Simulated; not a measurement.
# TeRh, PBEsol with spin-orbit coupling: a self-consistent calculation at fixed positions

Program: an electronic-structure code (development build), plane waves with its own PAW datasets. The cell is a known structure type with other elements put in, then strained and with its atoms displaced. It was generated, and needn't be a real material.

## Input

Lengths are in Å, energies in eV and positions fractional. Keys for the starting density, mixing and convergence are left out.

```yaml
crystal:
  lattice:
    - [-0.043623, 2.849583, 2.891668]
    - [2.840441, 0.019912, 2.828133]
    - [2.809257, 2.754862, 0.051097]
  atoms:
    - { symbol: Te, position: [0.438547, 0.404926, 0.63156] }
    - { symbol: Rh, position: [0.085004, 0.91445, 0.933994], spin: 1, spin_axis: [0.71393, 0.7001, 0.01299] }
kpoints:
  mp_grid: { grid: [5, 6, 6], shift: [0.0, 0.5, 0.5] }
magnetization:
  noncollinear: true
  spin_orbit: true
scf:
  occupations: { method: fermi_dirac }
hamiltonian:
  pseudopotentials: { kind: paw_fr }
  xc: pbesol
basis:
  ecutwfc: 420
```

## Result

- Free energy: -13244.0738 eV per cell, -6622.0369 eV per atom (its zero depends on the PAW datasets)
- Energy extrapolated to zero smearing: -13244.0447 eV per cell
- Valence electrons: 33
- k-points at the start of the run: 180
- Spin: spinor wavefunctions, with every site's spin moment under 0.01 μB

Electrons near each atom are the smooth valence density's integral over a sphere (radii in Å: Te 1.40, Rh 1.40). The spheres may overlap, only waves up to 11 Å⁻¹ are summed, and the values aren't ionic charges.

| Atom | Electrons |
|---|---|
| Te 1 | 14.28 |
| Rh 2 | 16.39 |

Long-wave Fourier components of the smooth valence density, as its integral over the cell times exp(-iG·r), in electrons:

| h k l | d, Å | Re | Im |
|---|---|---|---|
| 1 0 0 | 3.339 | 0.56 | -9.84 |
| 1 1 1 | 3.271 | 0.58 | 3.11 |
| 0 1 0 | 3.240 | 1.56 | 0.25 |
| 0 0 1 | 3.192 | 3.60 | 11.8 |
| 0 1 1 | 2.846 | 14.5 | 6.39 |
| 1 1 0 | 2.833 | 15.1 | 7.33 |
| 1 0 1 | 2.790 | 17.8 | -4.91 |
| 2 1 1 | 2.029 | 12.0 | 2.34 |
| 1 -1 0 | 2.019 | 9.15 | -7.25 |
| 1 0 -1 | 2.011 | 5.98 | 0.16 |
| 1 2 1 | 2.004 | 8.25 | 9.60 |
| 1 1 2 | 1.966 | 8.94 | 1.18 |
| 0 1 -1 | 1.948 | 7.20 | 6.50 |
| 1 -1 -1 | 1.733 | -3.53 | -7.99 |

This state isn't known to be the ground state.
